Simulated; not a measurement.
# Sm3Pd3Hg3, a composed functional: a self-consistent calculation at fixed positions

Program: an electronic-structure code (development build), plane waves with its own PAW datasets. The cell matches entry 1527555 of the Crystallography Open Database, at 1.040 times its volume per atom.

## Input

Lengths are in Å, energies in eV and positions fractional. Keys for the starting density, mixing and convergence are left out.

```yaml
crystal:
  lattice:
    - [7.77490896, 0.0, 0.0]
    - [-3.88745448, 6.73326571, 0.0]
    - [0.0, 0.0, 3.88694784]
  atoms:
    - { symbol: Sm, position: [0.6, 0.0, 0.5] }
    - { symbol: Sm, position: [0.4, 0.4, 0.5] }
    - { symbol: Sm, position: [0.0, 0.6, 0.5] }
    - { symbol: Pd, position: [0.0, 0.0, 0.5] }
    - { symbol: Pd, position: [0.3333, 0.6667, 0.0] }
    - { symbol: Pd, position: [0.6667, 0.3333, 0.0] }
    - { symbol: Hg, position: [0.26, 0.0, 0.0] }
    - { symbol: Hg, position: [0.74, 0.74, 0.0] }
    - { symbol: Hg, position: [0.0, 0.26, 0.0] }
kpoints:
  mp_grid: { grid: [3, 3, 5], shift: [0.0, 0.0, 0.5] }
magnetization:
  spin_polarized: false
scf:
  occupations: { method: fermi_dirac }
  lower_state_search: "off"
hamiltonian:
  pseudopotentials: { kind: paw }
  xc: { exchange: { slater: 0.16, rpw86: 0.84 }, correlation: vwn5 }
basis:
  ecutwfc: 420
```

## Result

- Free energy: -87818.1622 eV per cell, -9757.5736 eV per atom (its zero depends on the PAW datasets)
- Energy extrapolated to zero smearing: -87817.4035 eV per cell
- Valence electrons: 162
- k-points at the start of the run: 12
- Spin: not polarised

Electrons near each atom are the smooth valence density's integral over a sphere (radii in Å: Sm 1.40, Pd 1.40, Hg 1.40). The spheres may overlap, only waves up to 11 Å⁻¹ are summed, and the values aren't ionic charges.

| Atom | Electrons |
|---|---|
| Sm 1 | 13.74 |
| Sm 2 | 13.74 |
| Sm 3 | 13.74 |
| Pd 4 | 17.39 |
| Pd 5 | 17.37 |
| Pd 6 | 17.37 |
| Hg 7 | 18.73 |
| Hg 8 | 18.73 |
| Hg 9 | 18.73 |

Long-wave Fourier components of the smooth valence density, as its integral over the cell times exp(-iG·r), in electrons:

| h k l | d, Å | Re | Im |
|---|---|---|---|
| 1 -1 0 | 6.733 | 7.25 | 0.00 |
| 0 1 0 | 6.733 | 7.27 | 0.00 |
| 1 0 0 | 6.733 | 7.27 | 0.00 |
| 2 -1 0 | 3.888 | 10.8 | 8.93 |
| 1 -2 0 | 3.888 | 10.8 | -8.93 |
| 1 1 0 | 3.888 | 10.8 | -8.93 |
| 0 0 1 | 3.887 | 26.5 | 0.00 |
| 2 -2 0 | 3.367 | 2.15 | 0.00 |
| 0 2 0 | 3.367 | 2.12 | 0.00 |
| 2 0 0 | 3.367 | 2.12 | 0.00 |
| 1 -1 1 | 3.366 | -7.63 | 0.00 |
| 1 -1 -1 | 3.366 | -7.63 | 0.00 |
| 0 1 1 | 3.366 | -7.61 | 0.00 |
| 0 1 -1 | 3.366 | -7.61 | 0.00 |

A later search on this cell and these settings reached a state 16 meV per atom lower, so the state above isn't the ground state.
